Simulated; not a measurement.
# Cl3Gd3, r2SCAN: a self-consistent calculation at fixed positions

Program: an electronic-structure code (development build), plane waves with its own PAW datasets. The cell is a known structure type with other elements put in, at an estimated volume. It was generated, and needn't be a real material.

## Input

Lengths are in Å, energies in eV and positions fractional. Keys for the starting density, mixing and convergence are left out.

```yaml
crystal:
  lattice:
    - [4.368248, 0.0, 0.0]
    - [-2.184124, 3.783018, 0.0]
    - [0.0, 0.0, 10.017569]
  atoms:
    - { symbol: Cl, position: [0.3333, 0.0, 0.3333] }
    - { symbol: Cl, position: [0.0, 0.3333, 0.66663] }
    - { symbol: Cl, position: [0.6667, 0.6667, 0.99997] }
    - { symbol: Gd, position: [0.21, 0.0, 0.8333] }
    - { symbol: Gd, position: [0.0, 0.21, 0.16663] }
    - { symbol: Gd, position: [0.79, 0.79, 0.49997] }
kpoints:
  mp_grid: { grid: [5, 5, 2], shift: [0.0, 0.0, 0.5] }
magnetization:
  spin_polarized: false
scf:
  occupations: { method: fermi_dirac }
  lower_state_search: standard
hamiltonian:
  pseudopotentials: { kind: paw }
  xc: r2scan
basis:
  ecutwfc: 500
```

## Result

- Free energy: -31274.5670 eV per cell, -5212.4278 eV per atom (its zero depends on the PAW datasets)
- Energy extrapolated to zero smearing: -31274.4872 eV per cell
- Valence electrons: 75
- k-points at the start of the run: 7
- Spin: not polarised

Electrons near each atom are the smooth valence density's integral over a sphere (radii in Å: Cl 1.28, Gd 1.40). The spheres may overlap, only waves up to 11 Å⁻¹ are summed, and the values aren't ionic charges.

| Atom | Electrons |
|---|---|
| Cl 1 | 6.31 |
| Cl 2 | 6.31 |
| Cl 3 | 6.31 |
| Gd 4 | 15.93 |
| Gd 5 | 15.94 |
| Gd 6 | 15.93 |

Long-wave Fourier components of the smooth valence density, as its integral over the cell times exp(-iG·r), in electrons:

| h k l | d, Å | Re | Im |
|---|---|---|---|
| 1 0 0 | 3.783 | 18.9 | 0.00 |
| 1 -1 0 | 3.783 | 18.9 | 0.00 |
| 0 1 0 | 3.783 | 18.9 | 0.00 |
| 0 1 1 | 3.539 | -5.60 | -9.70 |
| 0 1 -1 | 3.539 | 8.17 | -14.2 |
| 1 0 1 | 3.539 | 8.18 | -14.2 |
| 1 0 -1 | 3.539 | -5.60 | -9.69 |
| 1 -1 1 | 3.539 | 11.2 | 0.00 |
| 1 -1 -1 | 3.539 | -16.4 | 0.00 |
| 0 0 3 | 3.339 | -22.4 | -0.01 |
| 0 1 2 | 3.019 | -18.2 | 31.5 |
| 0 1 -2 | 3.019 | 4.97 | 8.59 |
| 1 0 2 | 3.019 | 4.96 | 8.60 |
| 1 0 -2 | 3.019 | -18.2 | 31.5 |

This state isn't known to be the ground state.
